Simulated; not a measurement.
# Mg2Mn4O8, a composed functional: a self-consistent calculation at fixed positions

Program: an electronic-structure code (development build), plane waves with its own PAW datasets. The cell is disordered. It was generated, and needn't be a real material.

## Input

Lengths are in Å, energies in eV and positions fractional. Keys for the starting density, mixing and convergence are left out.

```yaml
crystal:
  lattice:
    - [5.415077, -1.122426, -0.07606]
    - [-1.010492, 5.812457, -0.791651]
    - [0.054046, -0.327596, 5.248525]
  atoms:
    - { symbol: Mg, position: [0.214888, 0.645714, 0.228557] }
    - { symbol: Mg, position: [0.449916, 0.130276, 0.43509] }
    - { symbol: Mn, position: [0.804947, 0.139116, 0.084924] }
    - { symbol: Mn, position: [0.404898, 0.321551, 0.933918] }
    - { symbol: Mn, position: [0.944176, 0.22864, 0.614111] }
    - { symbol: Mn, position: [0.685923, 0.621446, 0.621903] }
    - { symbol: O, position: [0.241355, 0.883647, 0.7028] }
    - { symbol: O, position: [0.192284, 0.284162, 0.287645] }
    - { symbol: O, position: [0.033324, 0.903762, 0.94999] }
    - { symbol: O, position: [0.270234, 0.594688, 0.63718] }
    - { symbol: O, position: [0.576291, 0.949176, 0.710485] }
    - { symbol: O, position: [0.673553, 0.876968, 0.367867] }
    - { symbol: O, position: [0.00607, 0.598051, 0.85202] }
    - { symbol: O, position: [0.030963, 0.892039, 0.460242] }
kpoints:
  mp_grid: { grid: [4, 4, 4], shift: [0.5, 0.5, 0.5] }
magnetization:
  spin_polarized: false
scf:
  occupations: { method: fermi_dirac }
  lower_state_search: "off"
hamiltonian:
  pseudopotentials: { kind: paw }
  xc: { exchange: { rpbe: 0.81, pbe: 0.19 }, correlation: vwn5 }
total_charge: 1
basis:
  ecutwfc: 420
```

## Result

- Free energy: -24192.0938 eV per cell, -1728.0067 eV per atom (its zero depends on the PAW datasets)
- Energy extrapolated to zero smearing: -24191.6968 eV per cell
- Valence electrons: 127
- k-points at the start of the run: 32
- Spin: not polarised

Electrons near each atom are the smooth valence density's integral over a sphere (radii in Å: Mg 1.40, Mn 1.40, O 0.95). The spheres may overlap, only waves up to 11 Å⁻¹ are summed, and the values aren't ionic charges.

| Atom | Electrons |
|---|---|
| Mg 1 | 8.93 |
| Mg 2 | 9.25 |
| Mn 3 | 14.14 |
| Mn 4 | 13.99 |
| Mn 5 | 14.26 |
| Mn 6 | 14.08 |
| O 7 | 5.46 |
| O 8 | 5.59 |
| O 9 | 5.44 |
| O 10 | 5.48 |
| O 11 | 5.55 |
| O 12 | 5.52 |
| O 13 | 5.50 |
| O 14 | 5.51 |

Long-wave Fourier components of the smooth valence density, as its integral over the cell times exp(-iG·r), in electrons:

| h k l | d, Å | Re | Im |
|---|---|---|---|
| 0 1 0 | 5.428 | 7.31 | -8.99 |
| 0 0 1 | 5.146 | -11.0 | 14.0 |
| 1 0 0 | 5.143 | 4.67 | -0.41 |
| 1 -1 0 | 4.694 | 1.76 | 9.50 |
| 0 1 -1 | 4.191 | 3.07 | -3.66 |
| 1 0 -1 | 3.767 | 7.25 | -3.03 |
| 1 -1 1 | 3.688 | 8.14 | 2.17 |
| 1 0 1 | 3.520 | -3.06 | -4.87 |
| 0 1 1 | 3.401 | -7.94 | -18.1 |
| 1 -1 -1 | 3.283 | -8.87 | -7.33 |
| 1 1 0 | 3.193 | 5.35 | 12.3 |
| 1 1 -1 | 2.936 | -2.90 | 23.7 |
| 1 -2 0 | 2.877 | -19.1 | 5.71 |
| 2 -1 0 | 2.748 | -20.6 | 16.1 |

This state isn't known to be the ground state.
